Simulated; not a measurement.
# La5N5, a composed functional: a self-consistent calculation at fixed positions

Program: an electronic-structure code (development build), plane waves with its own PAW datasets. The cell is a slab in vacuum. It was generated, and needn't be a real material.

## Input

Lengths are in Å, energies in eV and positions fractional. Keys for the starting density, mixing and convergence are left out.

```yaml
crystal:
  lattice:
    - [3.866977, 0.0, 0.0]
    - [1.916466, -3.387756, 0.0]
    - [0.0, 0.0, 27.771226]
  atoms:
    - { symbol: La, position: [0.276875, 0.284357, 0.084703] }
    - { symbol: La, position: [0.580147, 0.607313, 0.203706] }
    - { symbol: La, position: [0.933331, 0.947705, 0.310549] }
    - { symbol: La, position: [0.252538, 0.256541, 0.430439] }
    - { symbol: La, position: [0.520961, 0.599502, 0.541968] }
    - { symbol: "N", position: [0.616351, 0.548386, 0.023654] }
    - { symbol: "N", position: [0.935594, 0.929259, 0.147409] }
    - { symbol: "N", position: [0.262911, 0.273612, 0.255477] }
    - { symbol: "N", position: [0.529476, 0.566077, 0.365308] }
    - { symbol: "N", position: [0.894527, 0.946983, 0.478059] }
kpoints:
  mp_grid: { grid: [5, 5, 1], shift: [0.0, 0.0, 0.0] }
magnetization:
  spin_polarized: false
scf:
  occupations: { method: fermi_dirac, width: 0.0505 }
  lower_state_search: "off"
hamiltonian:
  pseudopotentials: { kind: paw }
  xc: { exchange: r2scan, correlation: pbe }
basis:
  ecutwfc: 500
```

## Result

- Free energy: -33251.1965 eV per cell, -3325.1196 eV per atom (its zero depends on the PAW datasets)
- Energy extrapolated to zero smearing: -33251.1326 eV per cell
- Valence electrons: 80
- k-points at the start of the run: 13
- Spin: not polarised

Electrons near each atom are the smooth valence density's integral over a sphere (radii in Å: La 1.40, N 1.02). The spheres may overlap, only waves up to 11 Å⁻¹ are summed, and the values aren't ionic charges.

| Atom | Electrons |
|---|---|
| La 1 | 8.07 |
| La 2 | 8.16 |
| La 3 | 8.17 |
| La 4 | 8.15 |
| La 5 | 8.13 |
| N 6 | 4.34 |
| N 7 | 4.64 |
| N 8 | 4.74 |
| N 9 | 4.66 |
| N 10 | 4.69 |

Long-wave Fourier components of the smooth valence density, as its integral over the cell times exp(-iG·r), in electrons:

| h k l | d, Å | Re | Im |
|---|---|---|---|
| 0 0 1 | 27.771 | -12.3 | -41.8 |
| 0 0 2 | 13.886 | 7.06 | -4.28 |
| 0 0 3 | 9.257 | -8.25 | -5.53 |
| 0 0 4 | 6.943 | 6.19 | -6.34 |
| 0 0 5 | 5.554 | -3.25 | -2.42 |
| 0 0 6 | 4.628 | -0.69 | -5.01 |
| 0 0 7 | 3.967 | 0.84 | -1.46 |
| 0 0 8 | 3.471 | -5.69 | -1.17 |
| 0 1 0 | 3.388 | -4.75 | -0.50 |
| 1 0 0 | 3.366 | -5.62 | -1.45 |
| 0 1 1 | 3.363 | -4.24 | -2.52 |
| 0 1 -1 | 3.363 | -0.65 | -1.52 |
| 1 1 0 | 3.351 | 5.47 | -0.56 |
| 1 0 1 | 3.341 | -1.98 | -0.08 |

This state isn't known to be the ground state.
